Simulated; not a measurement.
# As4Pa2, PBEsol with spin-orbit coupling: a self-consistent calculation at fixed positions

Program: an electronic-structure code (development build), plane waves with its own PAW datasets. The cell is strained, with displaced atoms. It was generated, and needn't be a real material.

## Input

Lengths are in Å, energies in eV and positions fractional. Keys for the starting density, mixing and convergence are left out.

```yaml
crystal:
  lattice:
    - [3.920401, 0.008344, -0.011941]
    - [0.008344, 3.91434, 0.029307]
    - [-0.024457, 0.060025, 8.039579]
  atoms:
    - { symbol: As, position: [0.009823, 0.475444, 0.317582] }
    - { symbol: As, position: [0.50906, 0.029166, 0.669415] }
    - { symbol: As, position: [0.020483, 0.014162, 0.998006] }
    - { symbol: As, position: [0.531856, 0.488417, 0.985881] }
    - { symbol: Pa, position: [0.016243, 0.526834, 0.744205] }
    - { symbol: Pa, position: [0.499109, 0.018525, 0.259895] }
kpoints:
  mp_grid: { grid: [5, 5, 3], shift: [0.0, 0.5, 0.0] }
magnetization:
  noncollinear: true
  spin_orbit: true
scf:
  occupations: { method: fermi_dirac }
hamiltonian:
  pseudopotentials: { kind: paw_fr }
  xc: pbesol
basis:
  ecutwfc: 420
```

## Result

- Free energy: -46345.2194 eV per cell, -7724.2032 eV per atom (its zero depends on the PAW datasets)
- Energy extrapolated to zero smearing: -46345.1462 eV per cell
- Valence electrons: 86
- k-points at the start of the run: 38
- Spin: spinor wavefunctions, with every site's spin moment under 0.01 μB

Electrons near each atom are the smooth valence density's integral over a sphere (radii in Å: As 1.40, Pa 1.40). The spheres may overlap, only waves up to 11 Å⁻¹ are summed, and the values aren't ionic charges.

| Atom | Electrons |
|---|---|
| As 1 | 14.37 |
| As 2 | 14.32 |
| As 3 | 14.36 |
| As 4 | 14.38 |
| Pa 5 | 9.86 |
| Pa 6 | 9.83 |

Long-wave Fourier components of the smooth valence density, as its integral over the cell times exp(-iG·r), in electrons:

| h k l | d, Å | Re | Im |
|---|---|---|---|
| 0 0 1 | 8.039 | 14.3 | 0.92 |
| 0 0 2 | 4.019 | -5.01 | 1.61 |
| 1 0 0 | 3.920 | 0.11 | 0.00 |
| 0 1 0 | 3.914 | -0.04 | -5.49 |
| 0 1 1 | 3.540 | -2.39 | 6.69 |
| 1 0 -1 | 3.532 | 1.95 | 9.35 |
| 1 0 1 | 3.515 | 0.36 | -7.85 |
| 0 1 -1 | 3.498 | 0.53 | -6.90 |
| 0 1 2 | 2.825 | 1.26 | -15.9 |
| 1 0 -2 | 2.815 | -1.58 | -12.2 |
| 1 0 2 | 2.798 | -0.43 | 14.5 |
| 0 1 -2 | 2.783 | 1.54 | 16.1 |
| 1 1 0 | 2.776 | -7.75 | -0.39 |
| 1 -1 0 | 2.764 | -7.85 | -2.88 |

This state isn't known to be the ground state.
